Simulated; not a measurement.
# WBa2ZnO6, PBE: a self-consistent calculation at fixed positions

Program: an electronic-structure code (development build), plane waves with its own PAW datasets. The cell is strained, with displaced atoms. It was generated, and needn't be a real material.

## Input

Lengths are in Å, energies in eV and positions fractional. Keys for the starting density, mixing and convergence are left out.

```yaml
crystal:
  lattice:
    - [0.069127, 4.14419, 4.125034]
    - [4.061936, 0.036425, 4.157736]
    - [4.14258, 4.257536, -0.044219]
  atoms:
    - { symbol: W, position: [0.986128, 0.011767, 0.992338] }
    - { symbol: Ba, position: [0.246405, 0.253661, 0.251974] }
    - { symbol: Ba, position: [0.748918, 0.75541, 0.743757] }
    - { symbol: Zn, position: [0.493315, 0.498852, 0.52144] }
    - { symbol: O, position: [0.773142, 0.22559, 0.219127] }
    - { symbol: O, position: [0.232107, 0.774754, 0.20598] }
    - { symbol: O, position: [0.2183, 0.795597, 0.769163] }
    - { symbol: O, position: [0.780146, 0.228892, 0.765854] }
    - { symbol: O, position: [0.223683, 0.210331, 0.781761] }
    - { symbol: O, position: [0.767797, 0.776949, 0.230877] }
kpoints:
  mp_grid: { grid: [4, 4, 4], shift: [0.0, 0.0, 0.5] }
magnetization:
  spin_polarized: false
scf:
  occupations: { method: fermi_dirac }
  lower_state_search: "off"
hamiltonian:
  pseudopotentials: { kind: paw }
  xc: pbe
basis:
  ecutwfc: 420
```

## Result

- Free energy: -29015.2105 eV per cell, -2901.5211 eV per atom (its zero depends on the PAW datasets)
- Energy extrapolated to zero smearing: -29015.2105 eV per cell
- Valence electrons: 82
- k-points at the start of the run: 32
- Spin: not polarised

Electrons near each atom are the smooth valence density's integral over a sphere (radii in Å: W 1.40, Ba 1.40, Zn 1.40, O 0.95). The spheres may overlap, only waves up to 11 Å⁻¹ are summed, and the values aren't ionic charges.

| Atom | Electrons |
|---|---|
| W 1 | 14.59 |
| Ba 2 | 7.37 |
| Ba 3 | 7.36 |
| Zn 4 | 10.94 |
| O 5 | 5.80 |
| O 6 | 5.72 |
| O 7 | 5.83 |
| O 8 | 5.81 |
| O 9 | 5.79 |
| O 10 | 5.74 |

Long-wave Fourier components of the smooth valence density, as its integral over the cell times exp(-iG·r), in electrons:

| h k l | d, Å | Re | Im |
|---|---|---|---|
| 0 0 1 | 4.868 | 5.54 | 1.94 |
| 1 1 1 | 4.801 | 6.79 | 1.57 |
| 0 1 0 | 4.742 | 6.43 | -0.83 |
| 1 0 0 | 4.694 | 5.22 | 0.45 |
| 1 0 1 | 4.180 | 19.2 | 0.12 |
| 1 1 0 | 4.163 | 19.3 | -0.86 |
| 0 1 1 | 4.066 | 19.3 | -0.19 |
| 0 1 -1 | 2.977 | 14.1 | -0.72 |
| 1 1 2 | 2.969 | 14.1 | -2.44 |
| 2 1 1 | 2.923 | 13.7 | 0.52 |
| 1 0 -1 | 2.912 | 13.4 | 0.12 |
| 1 2 1 | 2.905 | 14.2 | -0.67 |
| 1 -1 0 | 2.863 | 13.4 | 1.00 |
| 1 0 2 | 2.553 | -2.93 | 2.34 |

This state isn't known to be the ground state.
